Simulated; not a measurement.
# MnNi5Mo2, r2SCAN: a self-consistent calculation at fixed positions

Program: an electronic-structure code (development build), plane waves with its own PAW datasets. The cell is a crystal's, with a point defect. It was generated, and needn't be a real material.

## Input

Lengths are in Å, energies in eV and positions fractional. Keys for the starting density, mixing and convergence are left out.

```yaml
crystal:
  lattice:
    - [5.236839, 0.018427, 0.011751]
    - [0.015385, 4.342546, 0.003309]
    - [0.010321, 0.003481, 4.587628]
  atoms:
    - { symbol: Mn, position: [0.26184, 0.968994, 0.163854] }
    - { symbol: Ni, position: [0.717145, 0.002807, 0.111656] }
    - { symbol: Ni, position: [0.764936, 0.490675, 0.865886] }
    - { symbol: Ni, position: [0.234665, 0.493064, 0.825297] }
    - { symbol: Ni, position: [0.014963, 0.564945, 0.324508] }
    - { symbol: Ni, position: [0.488642, 0.961783, 0.652869] }
    - { symbol: Mo, position: [0.005385, 0.966554, 0.665952] }
    - { symbol: Mo, position: [0.50115, 0.480151, 0.34203] }
kpoints:
  mp_grid: { grid: [4, 4, 4], shift: [0.5, 0.5, 0.5] }
magnetization:
  spin_polarized: false
scf:
  occupations: { method: fermi_dirac }
  lower_state_search: "off"
hamiltonian:
  pseudopotentials: { kind: paw }
  xc: r2scan
basis:
  ecutwfc: 500
```

## Result

- Free energy: -43063.4157 eV per cell, -5382.9270 eV per atom (its zero depends on the PAW datasets)
- Energy extrapolated to zero smearing: -43063.2617 eV per cell
- Valence electrons: 133
- k-points at the start of the run: 32
- Spin: not polarised

Electrons near each atom are the smooth valence density's integral over a sphere (radii in Å: Mn 1.40, Ni 1.38, Mo 1.40). The spheres may overlap, only waves up to 11 Å⁻¹ are summed, and the values aren't ionic charges.

| Atom | Electrons |
|---|---|
| Mn 1 | 14.83 |
| Ni 2 | 17.90 |
| Ni 3 | 17.81 |
| Ni 4 | 17.87 |
| Ni 5 | 17.96 |
| Ni 6 | 17.88 |
| Mo 7 | 12.68 |
| Mo 8 | 12.65 |

Long-wave Fourier components of the smooth valence density, as its integral over the cell times exp(-iG·r), in electrons:

| h k l | d, Å | Re | Im |
|---|---|---|---|
| 1 0 0 | 5.237 | -1.27 | -0.19 |
| 0 0 1 | 4.588 | 9.00 | 3.94 |
| 0 1 0 | 4.343 | -2.67 | 11.3 |
| 1 0 1 | 3.458 | 2.50 | 4.55 |
| 1 0 -1 | 3.443 | -0.52 | 14.3 |
| 1 1 0 | 3.354 | -13.1 | 7.92 |
| 1 -1 0 | 3.331 | -20.1 | -1.80 |
| 0 1 1 | 3.156 | 1.56 | -9.49 |
| 0 1 -1 | 3.151 | -3.84 | 0.17 |
| 1 1 1 | 2.713 | 9.36 | -0.86 |
| 1 1 -1 | 2.703 | -3.87 | 1.62 |
| 1 -1 1 | 2.698 | -5.74 | 6.66 |
| 1 -1 -1 | 2.693 | 7.17 | 1.50 |
| 2 0 0 | 2.618 | -7.83 | -4.85 |

This state isn't known to be the ground state.
